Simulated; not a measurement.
# PbO3ZrCeSb, a composed functional +U: a self-consistent calculation at fixed positions

Program: an electronic-structure code (development build), plane waves with its own PAW datasets. The cell is a stack of two films. It was generated, and needn't be a real material.

## Input

Lengths are in Å, energies in eV and positions fractional. Keys for the starting density, mixing and convergence are left out.

```yaml
crystal:
  lattice:
    - [4.266823, 0.027095, 0.022407]
    - [0.0272, 4.294442, 0.056899]
    - [0.041344, 0.104582, 7.796349]
  atoms:
    - { symbol: Pb, position: [0.100822, 0.927653, 0.344973] }
    - { symbol: O, position: [0.589524, 0.411133, 0.358411] }
    - { symbol: O, position: [0.58314, 0.889779, 0.110047] }
    - { symbol: O, position: [0.092656, 0.415311, 0.118108] }
    - { symbol: Zr, position: [0.588146, 0.403495, 0.118691] }
    - { symbol: Ce, position: [0.98349, 0.853891, 0.737378], spin: 1.0 }
    - { symbol: Sb, position: [0.486493, 0.352781, 0.732653] }
kpoints:
  mp_grid: { grid: [4, 4, 3], shift: [0.0, 0.5, 0.5] }
magnetization:
  spin_polarized: true
scf:
  occupations: { method: fermi_dirac }
hamiltonian:
  pseudopotentials: { kind: paw }
  xc: { exchange: r2scan, correlation: pbe }
  hubbard:
    projectors: all-electron-ortho-atomic
    sites: [{ species: Ce, l: f, u_eff: 2.28 }]
basis:
  ecutwfc: 500
```

## Result

- Free energy: -30911.3536 eV per cell, -4415.9077 eV per atom (its zero depends on the PAW datasets)
- Energy extrapolated to zero smearing: -30911.3469 eV per cell
- Valence electrons: 71
- k-points at the start of the run: 24
- Spin: collinear
- Total spin moment of the cell: about 1.0 μB

Electrons near each atom are the smooth valence density's integral over a sphere (radii in Å: Pb 1.40, O 0.95, Zr 1.40, Ce 1.40, Sb 1.40). The spheres may overlap, only waves up to 11 Å⁻¹ are summed, and the values aren't ionic charges. The spin moments are the program's own, from other spheres that don't overlap.

| Atom | Electrons | Spin moment, μB |
|---|---|---|
| Pb 1 | 11.70 | 0.00 |
| O 2 | 5.70 | 0.00 |
| O 3 | 5.69 | 0.00 |
| O 4 | 5.70 | 0.00 |
| Zr 5 | 10.48 | 0.00 |
| Ce 6 | 9.35 | 1.00 |
| Sb 7 | 13.38 | -0.02 |

Eigenvalues of the Hubbard occupation matrices (spin up; spin down):

- Ce 6 4f: 0.00 0.01 0.01 0.01 0.02 0.03 0.99; 0.00 0.00 0.01 0.01 0.01 0.02 0.02

Long-wave Fourier components of the smooth valence density, as its integral over the cell times exp(-iG·r), in electrons:

| h k l | d, Å | Re | Im |
|---|---|---|---|
| 0 0 1 | 7.794 | 3.51 | -5.77 |
| 0 1 0 | 4.293 | -5.42 | -5.91 |
| 1 0 0 | 4.266 | -7.99 | 0.76 |
| 0 0 2 | 3.897 | -19.6 | -7.48 |
| 0 1 1 | 3.803 | -3.94 | -3.77 |
| 1 0 1 | 3.759 | -5.19 | 1.20 |
| 1 0 -1 | 3.726 | -5.82 | 6.79 |
| 0 1 -1 | 3.719 | -8.12 | -1.10 |
| 1 1 0 | 3.045 | 16.0 | 9.91 |
| 1 -1 0 | 3.007 | 13.2 | -17.6 |
| 0 1 2 | 2.924 | -3.30 | 10.9 |
| 1 0 2 | 2.892 | 6.27 | 9.32 |
| 1 0 -2 | 2.863 | -2.00 | -5.91 |
| 1 1 1 | 2.862 | -21.8 | -1.05 |

This state isn't known to be the ground state. An open f shell has many self-consistent states, and a run often ends in a higher one.
